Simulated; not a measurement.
# RuO6Ba2Sr, r2SCAN: a self-consistent calculation at fixed positions

Program: an electronic-structure code (development build), plane waves with its own PAW datasets. The cell is disordered. It was generated, and needn't be a real material.

## Input

Lengths are in Å, energies in eV and positions fractional. Keys for the starting density, mixing and convergence are left out.

```yaml
crystal:
  lattice:
    - [5.683472, 0.018699, -0.583405]
    - [-0.38106, 5.613573, 1.939933]
    - [-0.379058, -0.59392, 5.077948]
  atoms:
    - { symbol: Ru, position: [0.195113, 0.781096, 0.872007] }
    - { symbol: O, position: [0.25379, 0.143479, 0.492367] }
    - { symbol: O, position: [0.943603, 0.303783, 0.313156] }
    - { symbol: O, position: [0.688987, 0.437407, 0.958111] }
    - { symbol: O, position: [0.731101, 0.917356, 0.559639] }
    - { symbol: O, position: [0.994778, 0.07106, 0.622517] }
    - { symbol: O, position: [0.138081, 0.873061, 0.251881] }
    - { symbol: Ba, position: [0.44986, 0.562597, 0.472086] }
    - { symbol: Ba, position: [0.703529, 0.987908, 0.032139] }
    - { symbol: Sr, position: [0.215295, 0.270937, 0.991321] }
kpoints:
  mp_grid: { grid: [3, 3, 4], shift: [0.5, 0.0, 0.5] }
magnetization:
  spin_polarized: false
scf:
  occupations: { method: gaussian, width: 0.0145 }
  lower_state_search: "off"
hamiltonian:
  pseudopotentials: { kind: paw }
  xc: r2scan
basis:
  ecutwfc: 500
```

## Result

- Free energy: -24775.1577 eV per cell, -2477.5158 eV per atom (its zero depends on the PAW datasets)
- Energy extrapolated to zero smearing: -24775.1567 eV per cell
- Valence electrons: 82
- k-points at the start of the run: 18
- Spin: not polarised

Electrons near each atom are the smooth valence density's integral over a sphere (radii in Å: Ru 1.40, O 0.95, Ba 1.40, Sr 1.40). The spheres may overlap, only waves up to 11 Å⁻¹ are summed, and the values aren't ionic charges.

| Atom | Electrons |
|---|---|
| Ru 1 | 14.87 |
| O 2 | 5.49 |
| O 3 | 5.36 |
| O 4 | 5.46 |
| O 5 | 5.53 |
| O 6 | 5.46 |
| O 7 | 5.54 |
| Ba 8 | 7.44 |
| Ba 9 | 7.47 |
| Sr 10 | 8.18 |

Long-wave Fourier components of the smooth valence density, as its integral over the cell times exp(-iG·r), in electrons:

| h k l | d, Å | Re | Im |
|---|---|---|---|
| 0 1 0 | 5.798 | 12.4 | 1.85 |
| 1 0 0 | 5.616 | 8.95 | -12.5 |
| 0 0 1 | 4.939 | 5.07 | 3.71 |
| 0 1 1 | 4.213 | -11.2 | 6.11 |
| 1 -1 0 | 4.156 | 5.05 | 2.05 |
| 1 0 -1 | 4.041 | -2.26 | -1.99 |
| 1 1 0 | 3.922 | 14.9 | -4.42 |
| 1 -1 -1 | 3.700 | -15.3 | -9.34 |
| 1 0 1 | 3.447 | 2.98 | -4.28 |
| 0 1 -1 | 3.428 | 2.06 | 1.18 |
| 1 1 1 | 3.115 | -0.58 | 7.73 |
| 1 1 -1 | 3.030 | 7.93 | -1.39 |
| 0 2 0 | 2.899 | -3.98 | 9.48 |
| 1 -1 1 | 2.831 | -9.42 | -8.20 |

This state isn't known to be the ground state.
